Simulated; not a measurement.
# Li8As8, r2SCAN: a self-consistent calculation at fixed positions

Program: an electronic-structure code (development build), plane waves with its own PAW datasets. The cell is disordered. It was generated, and needn't be a real material.

## Input

Lengths are in Å, energies in eV and positions fractional. Keys for the starting density, mixing and convergence are left out.

```yaml
crystal:
  lattice:
    - [6.474919, -2.043542, -0.892053]
    - [0.781341, 7.477835, 0.185743]
    - [1.104511, 0.025895, 6.071103]
  atoms:
    - { symbol: Li, position: [0.94151, 0.259, 0.725317] }
    - { symbol: Li, position: [0.291675, 0.525013, 0.673232] }
    - { symbol: Li, position: [0.856987, 0.466873, 0.379125] }
    - { symbol: Li, position: [0.592778, 0.999501, 0.773776] }
    - { symbol: Li, position: [0.482635, 0.267219, 0.505643] }
    - { symbol: Li, position: [0.034124, 0.865885, 0.152972] }
    - { symbol: Li, position: [0.697455, 0.614893, 0.732999] }
    - { symbol: Li, position: [0.641588, 0.737773, 0.313101] }
    - { symbol: As, position: [0.216869, 0.055864, 0.792908] }
    - { symbol: As, position: [0.916962, 0.932358, 0.554954] }
    - { symbol: As, position: [0.150759, 0.276695, 0.276409] }
    - { symbol: As, position: [0.997679, 0.54514, 0.969691] }
    - { symbol: As, position: [0.507724, 0.43204, 0.097199] }
    - { symbol: As, position: [0.357817, 0.730827, 0.02511] }
    - { symbol: As, position: [0.409242, 0.069768, 0.153863] }
    - { symbol: As, position: [0.802417, 0.118411, 0.129489] }
kpoints:
  mp_grid: { grid: [3, 3, 3], shift: [0.5, 0.0, 0.0] }
magnetization:
  spin_polarized: false
scf:
  occupations: { method: fermi_dirac }
  lower_state_search: "off"
hamiltonian:
  pseudopotentials: { kind: paw }
  xc: r2scan
basis:
  ecutwfc: 500
```

## Result

- Free energy: -40560.0997 eV per cell, -2535.0062 eV per atom (its zero depends on the PAW datasets)
- Energy extrapolated to zero smearing: -40560.0151 eV per cell
- Valence electrons: 144
- k-points at the start of the run: 14
- Spin: not polarised

Electrons near each atom are the smooth valence density's integral over a sphere (radii in Å: Li 1.40, As 1.40). The spheres may overlap, only waves up to 11 Å⁻¹ are summed, and the values aren't ionic charges.

| Atom | Electrons |
|---|---|
| Li 1 | 2.71 |
| Li 2 | 2.49 |
| Li 3 | 2.58 |
| Li 4 | 2.72 |
| Li 5 | 2.66 |
| Li 6 | 2.78 |
| Li 7 | 2.64 |
| Li 8 | 2.61 |
| As 9 | 13.95 |
| As 10 | 13.93 |
| As 11 | 13.89 |
| As 12 | 13.95 |
| As 13 | 13.96 |
| As 14 | 14.01 |
| As 15 | 14.05 |
| As 16 | 13.91 |

Long-wave Fourier components of the smooth valence density, as the integral over the cell of the density times exp(-iG·r), in electrons:

| h k l | d, Å | Re | Im |
|---|---|---|---|
| 0 1 0 | 7.355 | 15.2 | -15.1 |
| 1 0 0 | 6.699 | 5.87 | -16.4 |
| 0 0 1 | 6.156 | 37.8 | -20.1 |
| 1 -1 0 | 5.548 | 8.17 | -0.03 |
| 0 1 1 | 4.857 | -31.5 | 6.18 |
| 1 0 1 | 4.651 | -14.9 | -0.39 |
| 0 1 -1 | 4.595 | 5.32 | -3.34 |
| 1 1 0 | 4.515 | 1.03 | -2.93 |
| 1 0 -1 | 4.423 | -18.2 | -25.5 |
| 1 -1 -1 | 4.123 | -39.2 | -3.97 |
| 1 -1 1 | 4.120 | -17.4 | -0.51 |
| 1 1 1 | 3.766 | 10.4 | -4.89 |
| 0 2 0 | 3.677 | 19.5 | -14.6 |
| 1 -2 0 | 3.543 | 8.53 | 6.82 |

This state isn't known to be the ground state.
